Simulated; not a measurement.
# S7CoP2In, r2SCAN +U: a self-consistent calculation at fixed positions

Program: an electronic-structure code (development build), plane waves with its own PAW datasets. The cell is a known structure type with other elements put in, at an estimated volume. It was generated, and needn't be a real material.

## Input

Lengths are in Å, energies in eV and positions fractional. Keys for the starting density, mixing and convergence are left out.

```yaml
crystal:
  lattice:
    - [4.233837, 4.823098, 0.0]
    - [4.233837, -4.823098, 0.0]
    - [0.94605, 0.0, -6.03724]
  atoms:
    - { symbol: S, position: [0.7083, 0.6281, 0.296] }
    - { symbol: S, position: [0.3719, 0.2917, 0.704] }
    - { symbol: S, position: [0.8905, 0.5137, 0.824] }
    - { symbol: S, position: [0.4863, 0.1095, 0.176] }
    - { symbol: Co, position: [0.916, 0.084, 0.5] }
    - { symbol: P, position: [0.9627, 0.6395, 0.0868] }
    - { symbol: P, position: [0.3605, 0.0373, 0.9132] }
    - { symbol: In, position: [0.5, 0.5, 0.0] }
    - { symbol: S, position: [0.0375, 0.9625, 0.0] }
    - { symbol: S, position: [0.1772, 0.5294, 0.2538] }
    - { symbol: S, position: [0.4706, 0.8228, 0.7462] }
kpoints:
  mp_grid: { grid: [3, 3, 3], shift: [0.5, 0.5, 0.5] }
magnetization:
  spin_polarized: false
scf:
  occupations: { method: fermi_dirac }
  lower_state_search: "off"
hamiltonian:
  pseudopotentials: { kind: paw }
  xc: r2scan
  hubbard:
    projectors: all-electron-ortho-atomic
    sites: [{ species: P, l: p, u_eff: 2.0 }]
basis:
  ecutwfc: 500
```

## Result

- Free energy: -18597.5547 eV per cell, -1690.6868 eV per atom (its zero depends on the PAW datasets)
- Energy extrapolated to zero smearing: -18597.4096 eV per cell
- Valence electrons: 82
- k-points at the start of the run: 10
- Spin: not polarised

Electrons near each atom are the smooth valence density's integral over a sphere (radii in Å: S 1.32, Co 1.39, P 1.39, In 1.40). The spheres may overlap, only waves up to 11 Å⁻¹ are summed, and the values aren't ionic charges.

| Atom | Electrons |
|---|---|
| S 1 | 5.60 |
| S 2 | 5.60 |
| S 3 | 5.58 |
| S 4 | 5.58 |
| Co 5 | 15.62 |
| P 6 | 6.06 |
| P 7 | 6.06 |
| In 8 | 11.57 |
| S 9 | 5.62 |
| S 10 | 5.58 |
| S 11 | 5.58 |

Eigenvalues of the Hubbard occupation matrices (for one spin):

- P 6 3p: 0.47 0.47 0.47
- P 7 3p: 0.47 0.47 0.47

Long-wave Fourier components of the smooth valence density, as its integral over the cell times exp(-iG·r), in electrons:

| h k l | d, Å | Re | Im |
|---|---|---|---|
| 0 1 0 | 6.320 | -0.14 | -3.23 |
| 1 0 0 | 6.320 | -0.14 | 3.23 |
| 0 0 1 | 6.037 | 8.17 | 0.00 |
| 1 -1 0 | 4.823 | 14.4 | 1.77 |
| 0 1 1 | 4.645 | -14.2 | 12.4 |
| 1 0 1 | 4.645 | -14.2 | -12.4 |
| 1 1 0 | 4.183 | 10.2 | 0.00 |
| 0 1 -1 | 4.131 | -18.9 | 5.12 |
| 1 0 -1 | 4.131 | -18.9 | -5.12 |
| 1 -1 1 | 3.768 | -0.51 | -18.6 |
| 1 -1 -1 | 3.768 | -0.51 | -18.6 |
| 1 1 1 | 3.718 | -0.36 | 0.00 |
| 1 1 -1 | 3.213 | -10.7 | 0.00 |
| 0 2 0 | 3.160 | 19.6 | -16.0 |

This state isn't known to be the ground state.
